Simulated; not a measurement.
# Cu2Si2Sm2, PBE: a self-consistent calculation at fixed positions

Program: an electronic-structure code (development build), plane waves with its own PAW datasets. The cell is strained, with displaced atoms. It was generated, and needn't be a real material.

## Input

Lengths are in Å, energies in eV and positions fractional. Keys for the starting density, mixing and convergence are left out.

```yaml
crystal:
  lattice:
    - [4.080597, -0.133225, -0.067726]
    - [-2.155674, 3.586773, 0.003088]
    - [-0.124108, -0.06512, 7.334854]
  atoms:
    - { symbol: Cu, position: [0.354945, 0.671201, 0.236919] }
    - { symbol: Cu, position: [0.682181, 0.358922, 0.747011] }
    - { symbol: Si, position: [0.29048, 0.686702, 0.771359] }
    - { symbol: Si, position: [0.651766, 0.378137, 0.254153] }
    - { symbol: Sm, position: [0.992671, 0.9931, 0.009476] }
    - { symbol: Sm, position: [0.015469, 0.049299, 0.498157] }
kpoints:
  mp_grid: { grid: [5, 5, 3], shift: [0.5, 0.0, 0.0] }
magnetization:
  spin_polarized: false
scf:
  occupations: { method: fermi_dirac }
  lower_state_search: "off"
hamiltonian:
  pseudopotentials: { kind: paw }
  xc: pbe
basis:
  ecutwfc: 420
```

## Result

- Free energy: -31004.5073 eV per cell, -5167.4179 eV per atom (its zero depends on the PAW datasets)
- Energy extrapolated to zero smearing: -31003.7590 eV per cell
- Valence electrons: 78
- k-points at the start of the run: 38
- Spin: not polarised

Electrons near each atom are the smooth valence density's integral over a sphere (radii in Å: Cu 1.40, Si 1.40, Sm 1.40). The spheres may overlap, only waves up to 11 Å⁻¹ are summed, and the values aren't ionic charges.

| Atom | Electrons |
|---|---|
| Cu 1 | 18.97 |
| Cu 2 | 18.96 |
| Si 3 | 3.75 |
| Si 4 | 3.75 |
| Sm 5 | 13.86 |
| Sm 6 | 13.78 |

Long-wave Fourier components of the smooth valence density, as the integral over the cell of the density times exp(-iG·r), in electrons:

| h k l | d, Å | Re | Im |
|---|---|---|---|
| 0 0 1 | 7.331 | 1.49 | -0.98 |
| 0 0 2 | 3.665 | -14.2 | -3.58 |
| 1 -1 0 | 3.629 | 5.24 | 1.76 |
| 0 1 0 | 3.514 | 0.39 | -0.59 |
| 1 0 0 | 3.427 | 2.41 | 1.11 |
| 1 -1 -1 | 3.279 | -25.4 | 1.86 |
| 1 -1 1 | 3.226 | 24.7 | -2.60 |
| 0 1 -1 | 3.193 | -22.6 | 7.27 |
| 1 0 -1 | 3.151 | 22.3 | -2.90 |
| 0 1 1 | 3.145 | 22.4 | 2.09 |
| 1 0 1 | 3.060 | -23.5 | 2.57 |
| 1 -1 -2 | 2.606 | 25.1 | 1.52 |
| 0 1 -2 | 2.561 | 28.0 | -3.87 |
| 1 0 -2 | 2.553 | 29.5 | -2.83 |

This state isn't known to be the ground state. Spin polarisation was switched off, and a magnetic state may lie much lower.
